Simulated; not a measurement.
# Ba2F2Zn2Sb2, PBEsol: a self-consistent calculation at fixed positions

Program: an electronic-structure code (development build), plane waves with its own PAW datasets. The cell is strained, with displaced atoms. It was generated, and needn't be a real material.

## Input

Lengths are in Å, energies in eV and positions fractional. Keys for the starting density, mixing and convergence are left out.

```yaml
crystal:
  lattice:
    - [4.439224, 0.028701, 0.057386]
    - [0.028701, 4.442861, -0.042397]
    - [0.126438, -0.093412, 9.851543]
  atoms:
    - { symbol: Ba, position: [0.708865, 0.779117, 0.366458] }
    - { symbol: Ba, position: [0.242886, 0.276853, 0.646435] }
    - { symbol: F, position: [0.244588, 0.761115, 0.478738] }
    - { symbol: F, position: [0.804018, 0.261232, 0.479409] }
    - { symbol: Zn, position: [0.237376, 0.706661, 0.990609] }
    - { symbol: Zn, position: [0.748487, 0.230252, 0.016729] }
    - { symbol: Sb, position: [0.194989, 0.284948, 0.156452] }
    - { symbol: Sb, position: [0.825341, 0.768719, 0.836375] }
kpoints:
  mp_grid: { grid: [4, 4, 2], shift: [0.5, 0.0, 0.5] }
magnetization:
  spin_polarized: false
scf:
  occupations: { method: fermi_dirac }
  lower_state_search: "off"
hamiltonian:
  pseudopotentials: { kind: paw }
  xc: pbesol
basis:
  ecutwfc: 420
```

## Result

- Free energy: -32711.8277 eV per cell, -4088.9785 eV per atom (its zero depends on the PAW datasets)
- Energy extrapolated to zero smearing: -32711.8217 eV per cell
- Valence electrons: 88
- k-points at the start of the run: 16
- Spin: not polarised

Electrons near each atom are the smooth valence density's integral over a sphere (radii in Å: Ba 1.40, F 0.96, Zn 1.40, Sb 1.40). The spheres may overlap, only waves up to 11 Å⁻¹ are summed, and the values aren't ionic charges.

| Atom | Electrons |
|---|---|
| Ba 1 | 7.44 |
| Ba 2 | 7.36 |
| F 3 | 6.71 |
| F 4 | 6.70 |
| Zn 5 | 11.34 |
| Zn 6 | 11.28 |
| Sb 7 | 13.31 |
| Sb 8 | 13.28 |

Long-wave Fourier components of the smooth valence density, as its integral over the cell times exp(-iG·r), in electrons:

| h k l | d, Å | Re | Im |
|---|---|---|---|
| 0 0 1 | 9.848 | 13.3 | -1.55 |
| 0 0 2 | 4.924 | 20.0 | 2.23 |
| 0 1 0 | 4.442 | -2.54 | -0.06 |
| 1 0 0 | 4.438 | 11.1 | -1.06 |
| 1 0 1 | 4.086 | -3.77 | 1.59 |
| 0 1 -1 | 4.079 | 9.73 | -2.33 |
| 0 1 1 | 4.020 | -14.0 | 0.52 |
| 1 0 -1 | 4.007 | 11.4 | -2.74 |
| 1 0 2 | 3.340 | -21.5 | 0.03 |
| 0 1 -2 | 3.330 | 27.1 | -4.21 |
| 0 0 3 | 3.283 | -5.54 | -7.81 |
| 0 1 2 | 3.267 | -28.4 | 3.37 |
| 1 0 -2 | 3.255 | 19.8 | -0.61 |
| 1 1 0 | 3.161 | 3.13 | 5.91 |

This state isn't known to be the ground state.
